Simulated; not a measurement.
# Dy4Se8RbCsCu2, a composed functional: a self-consistent calculation at fixed positions

Program: an electronic-structure code (development build), plane waves with its own PAW datasets. The cell is a crystal's, with a point defect. It was generated, and needn't be a real material.

## Input

Lengths are in Å, energies in eV and positions fractional. Keys for the starting density, mixing and convergence are left out.

```yaml
crystal:
  lattice:
    - [4.019404, 0.000828, 0.000181]
    - [2.008287, -6.866364, -0.002444]
    - [-0.000628, -0.005143, -13.935735]
  atoms:
    - { symbol: Dy, position: [0.461622, 0.241952, 0.926614] }
    - { symbol: Dy, position: [0.624352, 0.737522, 0.443383] }
    - { symbol: Dy, position: [0.619817, 0.713841, 0.049474] }
    - { symbol: Dy, position: [0.39787, 0.26104, 0.559005] }
    - { symbol: Se, position: [0.048663, 0.98647, 0.995239] }
    - { symbol: Se, position: [0.006837, 0.011456, 0.492745] }
    - { symbol: Rb, position: [0.179999, 0.746874, 0.752619] }
    - { symbol: Cs, position: [0.929507, 0.229966, 0.242874] }
    - { symbol: Se, position: [0.548136, 0.1183, 0.739838] }
    - { symbol: Se, position: [0.52459, 0.813326, 0.262745] }
    - { symbol: Se, position: [0.179799, 0.448811, 0.384109] }
    - { symbol: Se, position: [0.756173, 0.557654, 0.886264] }
    - { symbol: Se, position: [0.799241, 0.504993, 0.617941] }
    - { symbol: Se, position: [0.294669, 0.490187, 0.111666] }
    - { symbol: Cu, position: [0.795756, 0.309598, 0.743446] }
    - { symbol: Cu, position: [0.067435, 0.677453, 0.236372] }
kpoints:
  mp_grid: { grid: [5, 3, 2], shift: [0.0, 0.0, 0.0] }
magnetization:
  spin_polarized: false
scf:
  occupations: { method: fermi_dirac }
  lower_state_search: "off"
hamiltonian:
  pseudopotentials: { kind: paw }
  xc: { exchange: { b88: 0.31, rpw86: 0.69 }, correlation: pbe }
basis:
  ecutwfc: 420
```

## Result

- Free energy: -108915.4246 eV per cell, -6807.2140 eV per atom (its zero depends on the PAW datasets)
- Energy extrapolated to zero smearing: -108913.9619 eV per cell
- Valence electrons: 264
- k-points at the start of the run: 16
- Spin: not polarised

Electrons near each atom are the smooth valence density's integral over a sphere (radii in Å: Dy 1.40, Se 1.40, Rb 1.40, Cs 1.40, Cu 1.40). The spheres may overlap, only waves up to 11 Å⁻¹ are summed, and the values aren't ionic charges.

| Atom | Electrons |
|---|---|
| Dy 1 | 17.90 |
| Dy 2 | 17.97 |
| Dy 3 | 18.14 |
| Dy 4 | 18.02 |
| Se 5 | 15.18 |
| Se 6 | 15.17 |
| Rb 7 | 7.56 |
| Cs 8 | 6.76 |
| Se 9 | 15.77 |
| Se 10 | 15.40 |
| Se 11 | 15.19 |
| Se 12 | 15.23 |
| Se 13 | 15.31 |
| Se 14 | 15.38 |
| Cu 15 | 19.38 |
| Cu 16 | 19.06 |

Long-wave Fourier components of the smooth valence density, as its integral over the cell times exp(-iG·r), in electrons:

| h k l | d, Å | Re | Im |
|---|---|---|---|
| 0 0 1 | 13.936 | -0.77 | 3.23 |
| 0 0 2 | 6.968 | 9.86 | 1.27 |
| 0 1 0 | 6.867 | -30.7 | 3.37 |
| 0 1 1 | 6.161 | 56.9 | 17.1 |
| 0 1 -1 | 6.158 | -61.7 | 3.93 |
| 0 1 2 | 4.893 | 10.9 | 7.96 |
| 0 1 -2 | 4.889 | 16.7 | -7.20 |
| 0 0 3 | 4.645 | 2.13 | 0.58 |
| 1 0 0 | 3.858 | -15.3 | 16.3 |
| 1 1 0 | 3.857 | -12.7 | 1.19 |
| 0 1 3 | 3.849 | 6.74 | -1.94 |
| 0 1 -3 | 3.846 | -3.97 | 0.25 |
| 1 0 -1 | 3.718 | 27.8 | 13.5 |
| 1 0 1 | 3.718 | -45.3 | -13.4 |

This state isn't known to be the ground state.
